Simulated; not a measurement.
# Ru3LuB2, PBEsol with spin-orbit coupling: a self-consistent calculation at fixed positions

Program: an electronic-structure code (development build), plane waves with its own PAW datasets. The cell is a known structure type with other elements put in, then strained and with its atoms displaced. It was generated, and needn't be a real material.

## Input

Lengths are in Å, energies in eV and positions fractional. Keys for the starting density, mixing and convergence are left out.

```yaml
crystal:
  lattice:
    - [2.707608, 4.900612, -0.14719]
    - [-2.722879, 4.909429, -0.154178]
    - [0.003854, -0.095967, 3.057915]
  atoms:
    - { symbol: Ru, position: [0.491292, 0.539098, 0.471934], spin: 2, spin_axis: [0.00126, -0.03137, 0.99951] }
    - { symbol: Ru, position: [0.522902, 0.981262, 0.506803], spin: 2, spin_axis: [0.00126, -0.03137, 0.99951] }
    - { symbol: Ru, position: [0.985867, 0.503788, 0.532494], spin: 2, spin_axis: [0.00126, -0.03137, 0.99951] }
    - { symbol: Lu, position: [0.018388, 0.995062, 0.001944] }
    - { symbol: B, position: [0.304334, 0.351225, 0.947097] }
    - { symbol: B, position: [0.657221, 0.678209, 0.033177] }
kpoints:
  mp_grid: { grid: [4, 4, 6], shift: [0.0, 0.0, 0.0] }
magnetization:
  noncollinear: true
  spin_orbit: true
scf:
  occupations: { method: fermi_dirac, width: 0.0116 }
hamiltonian:
  pseudopotentials: { kind: paw_fr }
  xc: pbesol
basis:
  ecutwfc: 420
```

## Result

- Free energy: -32389.1392 eV per cell, -5398.1899 eV per atom (its zero depends on the PAW datasets)
- Energy extrapolated to zero smearing: -32389.1380 eV per cell
- Valence electrons: 79
- k-points at the start of the run: 96
- Spin: spinor wavefunctions
- Total spin moment of the cell: about (0.0, 0.0, 0.1) μB

Electrons near each atom are the smooth valence density's integral over a sphere (radii in Å: Ru 1.40, Lu 1.40, B 1.15). The spheres may overlap, only waves up to 11 Å⁻¹ are summed, and the values aren't ionic charges. The spin moments are the program's own, under a smooth weight round each atom that overlaps its neighbours', so an atom can show some of a neighbour's spin and they needn't add up to the total.

| Atom | Electrons | Spin moment (x, y, z), μB |
|---|---|---|
| Ru 1 | 15.42 | 0.00, 0.00, 0.02 |
| Ru 2 | 15.53 | 0.00, 0.00, 0.04 |
| Ru 3 | 15.60 | 0.00, 0.00, 0.03 |
| Lu 4 | 22.91 | 0.00, 0.00, 0.00 |
| B 5 | 3.00 | 0.00, 0.00, 0.00 |
| B 6 | 3.37 | 0.00, 0.00, 0.00 |

Long-wave Fourier components of the smooth valence density, as its integral over the cell times exp(-iG·r), in electrons:

| h k l | d, Å | Re | Im |
|---|---|---|---|
| 1 1 0 | 4.898 | 5.47 | -4.89 |
| 0 1 0 | 4.756 | 6.13 | 5.88 |
| 1 0 0 | 4.743 | 6.12 | -0.37 |
| 0 0 1 | 3.054 | -8.98 | 0.66 |
| 1 2 0 | 2.802 | 10.6 | 2.34 |
| 2 1 0 | 2.795 | 9.39 | -4.54 |
| 1 -1 0 | 2.715 | 9.25 | 2.02 |
| 1 1 -1 | 2.667 | 24.1 | 4.41 |
| 0 1 -1 | 2.608 | 21.7 | -2.32 |
| 1 0 -1 | 2.601 | 22.7 | -5.98 |
| 1 0 1 | 2.535 | 22.7 | -0.67 |
| 0 1 1 | 2.533 | 22.7 | -2.70 |
| 1 1 1 | 2.522 | 21.7 | -3.19 |
| 2 2 0 | 2.449 | 36.5 | -4.87 |

This state isn't known to be the ground state.
